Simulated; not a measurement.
# Cu3C7NdBa2, r2SCAN: a self-consistent calculation at fixed positions

Program: an electronic-structure code (development build), plane waves with its own PAW datasets. The cell is a known structure type with other elements put in, at an estimated volume. It was generated, and needn't be a real material.

## Input

Lengths are in Å, energies in eV and positions fractional. Keys for the starting density, mixing and convergence are left out.

```yaml
crystal:
  lattice:
    - [3.92164829, 0.0, 0.0]
    - [0.0, 3.92164829, 0.0]
    - [0.0, 0.0, 11.85162764]
  atoms:
    - { symbol: Cu, position: [0.0, 0.0, 0.3516] }
    - { symbol: Cu, position: [0.0, 0.0, 0.6484] }
    - { symbol: C, position: [0.5, 0.0, 0.0] }
    - { symbol: Nd, position: [0.5, 0.5, 0.5] }
    - { symbol: C, position: [0.0, 0.5, 0.373] }
    - { symbol: C, position: [0.0, 0.5, 0.627] }
    - { symbol: C, position: [0.0, 0.0, 0.163] }
    - { symbol: C, position: [0.0, 0.0, 0.837] }
    - { symbol: C, position: [0.5, 0.0, 0.362] }
    - { symbol: C, position: [0.5, 0.0, 0.638] }
    - { symbol: Ba, position: [0.5, 0.5, 0.1894] }
    - { symbol: Ba, position: [0.5, 0.5, 0.8106] }
    - { symbol: Cu, position: [0.0, 0.0, 0.0] }
kpoints:
  mp_grid: { grid: [5, 5, 2], shift: [0.0, 0.0, 0.5] }
magnetization:
  spin_polarized: false
scf:
  occupations: { method: fermi_dirac, width: 0.0227 }
  lower_state_search: standard
hamiltonian:
  pseudopotentials: { kind: paw }
  xc: r2scan
basis:
  ecutwfc: 500
```

## Result

- Free energy: -40909.5302 eV per cell, -3146.8869 eV per atom (its zero depends on the PAW datasets)
- Energy extrapolated to zero smearing: -40909.5211 eV per cell
- Valence electrons: 119
- k-points at the start of the run: 9
- Spin: not polarised

Electrons near each atom are the smooth valence density's integral over a sphere (radii in Å: Cu 1.40, C 1.06, Nd 1.40, Ba 1.40). The spheres may overlap, only waves up to 11 Å⁻¹ are summed, and the values aren't ionic charges.

| Atom | Electrons |
|---|---|
| Cu 1 | 19.37 |
| Cu 2 | 19.37 |
| C 3 | 3.42 |
| Nd 4 | 11.77 |
| C 5 | 3.57 |
| C 6 | 3.57 |
| C 7 | 3.45 |
| C 8 | 3.45 |
| C 9 | 3.57 |
| C 10 | 3.57 |
| Ba 11 | 7.53 |
| Ba 12 | 7.53 |
| Cu 13 | 19.32 |

Long-wave Fourier components of the smooth valence density, as its integral over the cell times exp(-iG·r), in electrons:

| h k l | d, Å | Re | Im |
|---|---|---|---|
| 0 0 1 | 11.852 | -12.4 | 0.00 |
| 0 0 2 | 5.926 | 6.84 | 0.00 |
| 0 0 3 | 3.950 | 34.4 | 0.00 |
| 0 1 0 | 3.922 | 37.7 | 0.00 |
| 1 0 0 | 3.922 | 31.9 | 0.00 |
| 0 1 1 | 3.723 | 7.70 | 0.00 |
| 0 1 -1 | 3.723 | 7.70 | 0.00 |
| 1 0 1 | 3.723 | 1.50 | 0.00 |
| 1 0 -1 | 3.723 | 1.50 | 0.00 |
| 0 1 2 | 3.270 | 4.34 | 0.00 |
| 0 1 -2 | 3.270 | 4.34 | 0.00 |
| 1 0 2 | 3.270 | 0.74 | 0.00 |
| 1 0 -2 | 3.270 | 0.74 | 0.00 |
| 0 0 4 | 2.963 | -12.1 | 0.00 |

This state isn't known to be the ground state.
